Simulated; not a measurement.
# GeAg2Tb, PBE: a self-consistent calculation at fixed positions

Program: an electronic-structure code (development build), plane waves with its own PAW datasets. The cell is a known structure type with other elements put in, then strained and with its atoms displaced. It was generated, and needn't be a real material.

## Input

Lengths are in Å, energies in eV and positions fractional. Keys for the starting density, mixing and convergence are left out.

```yaml
crystal:
  lattice:
    - [0.004501, 3.343888, 3.381818]
    - [3.379804, 0.023166, 3.363153]
    - [3.400315, 3.345734, 0.002655]
  atoms:
    - { symbol: Ge, position: [0.040581, 0.018069, 0.962581] }
    - { symbol: Ag, position: [0.251774, 0.211039, 0.233747] }
    - { symbol: Ag, position: [0.740512, 0.737892, 0.757618] }
    - { symbol: Tb, position: [0.504136, 0.487004, 0.469913] }
kpoints:
  mp_grid: { grid: [5, 5, 5], shift: [0.0, 0.5, 0.5] }
magnetization:
  spin_polarized: false
scf:
  occupations: { method: fermi_dirac }
  lower_state_search: "off"
hamiltonian:
  pseudopotentials: { kind: paw }
  xc: pbe
basis:
  ecutwfc: 420
```

## Result

- Free energy: -29415.4877 eV per cell, -7353.8719 eV per atom (its zero depends on the PAW datasets)
- Energy extrapolated to zero smearing: -29415.0655 eV per cell
- Valence electrons: 71
- k-points at the start of the run: 63
- Spin: not polarised

Electrons near each atom are the smooth valence density's integral over a sphere (radii in Å: Ge 1.40, Ag 1.40, Tb 1.40). The spheres may overlap, only waves up to 11 Å⁻¹ are summed, and the values aren't ionic charges.

| Atom | Electrons |
|---|---|
| Ge 1 | 12.90 |
| Ag 2 | 18.21 |
| Ag 3 | 18.22 |
| Tb 4 | 17.03 |

Long-wave Fourier components of the smooth valence density, as its integral over the cell times exp(-iG·r), in electrons:

| h k l | d, Å | Re | Im |
|---|---|---|---|
| 1 1 1 | 3.896 | -6.04 | -5.58 |
| 0 0 1 | 3.892 | -0.63 | 0.03 |
| 1 0 0 | 3.889 | -4.17 | -2.44 |
| 0 1 0 | 3.860 | -0.34 | -1.96 |
| 0 1 1 | 3.388 | -4.05 | -0.38 |
| 1 1 0 | 3.371 | -4.54 | -8.01 |
| 1 0 1 | 3.333 | -4.41 | 0.46 |
| 1 0 -1 | 2.395 | 37.2 | -5.99 |
| 1 1 2 | 2.385 | 36.5 | 9.62 |
| 1 2 1 | 2.384 | 35.8 | 8.36 |
| 2 1 1 | 2.378 | 36.8 | 3.73 |
| 1 -1 0 | 2.367 | 37.6 | -4.93 |
| 0 1 -1 | 2.363 | 37.3 | -1.08 |
| 0 1 2 | 2.045 | -4.14 | -1.81 |

This state isn't known to be the ground state.
